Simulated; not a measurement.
# Sn2As4Zn2, a composed functional: a self-consistent calculation at fixed positions

Program: an electronic-structure code (development build), plane waves with its own PAW datasets. The cell is a known structure type with other elements put in, at an estimated volume, with no exact symmetry. It was generated, and needn't be a real material.

## Input

Lengths are in Å, energies in eV and positions fractional. Keys for the starting density, mixing and convergence are left out.

```yaml
crystal:
  lattice:
    - [-0.10408916, 5.9420977, 0.0906031]
    - [5.85491309, -0.10408916, -0.0773582]
    - [2.95277117, 2.82840217, -5.94696217]
  atoms:
    - { symbol: Sn, position: [0.516057, 0.497073, 0.010541] }
    - { symbol: Sn, position: [0.240772, 0.768324, 0.507904] }
    - { symbol: As, position: [0.358997, 0.351127, 0.769154] }
    - { symbol: As, position: [0.623389, 0.096376, 0.277299] }
    - { symbol: As, position: [0.886473, 0.893284, 0.751975] }
    - { symbol: As, position: [0.07924, 0.624736, 0.265228] }
    - { symbol: Zn, position: [0.990369, 0.996493, 0.014437] }
    - { symbol: Zn, position: [0.743033, 0.242188, 0.510499] }
kpoints:
  mp_grid: { grid: [4, 4, 3], shift: [0.0, 0.5, 0.5] }
magnetization:
  spin_polarized: false
scf:
  occupations: { method: fermi_dirac }
  lower_state_search: "off"
hamiltonian:
  pseudopotentials: { kind: paw }
  xc: { exchange: r2scan, correlation: pbe }
basis:
  ecutwfc: 500
```

## Result

- Free energy: -38184.5763 eV per cell, -4773.0720 eV per atom (its zero depends on the PAW datasets)
- Energy extrapolated to zero smearing: -38184.5761 eV per cell
- Valence electrons: 112
- k-points at the start of the run: 24
- Spin: not polarised

Electrons near each atom are the smooth valence density's integral over a sphere (radii in Å: Sn 1.40, As 1.40, Zn 1.40). The spheres may overlap, only waves up to 11 Å⁻¹ are summed, and the values aren't ionic charges.

| Atom | Electrons |
|---|---|
| Sn 1 | 12.18 |
| Sn 2 | 12.33 |
| As 3 | 14.14 |
| As 4 | 14.29 |
| As 5 | 14.25 |
| As 6 | 14.11 |
| Zn 7 | 11.35 |
| Zn 8 | 11.29 |

Long-wave Fourier components of the smooth valence density, as its integral over the cell times exp(-iG·r), in electrons:

| h k l | d, Å | Re | Im |
|---|---|---|---|
| 0 0 1 | 5.950 | -1.82 | -0.29 |
| 1 0 0 | 5.377 | 3.14 | 2.23 |
| 0 1 1 | 5.304 | -0.09 | -0.47 |
| 1 0 1 | 5.251 | 2.91 | -0.27 |
| 0 1 0 | 5.199 | 4.91 | 0.16 |
| 1 -1 0 | 4.242 | 0.71 | -3.98 |
| 1 1 1 | 4.097 | 0.05 | 2.56 |
| 1 -1 -1 | 3.521 | 41.8 | -40.4 |
| 1 -1 1 | 3.391 | 38.6 | 40.9 |
| 1 1 0 | 3.379 | 29.8 | 42.7 |
| 1 1 2 | 3.370 | 32.5 | -47.4 |
| 1 0 -1 | 3.345 | -3.78 | 0.21 |
| 0 1 2 | 3.323 | 0.64 | -0.46 |
| 1 0 2 | 3.254 | -2.46 | -2.08 |

This state isn't known to be the ground state.
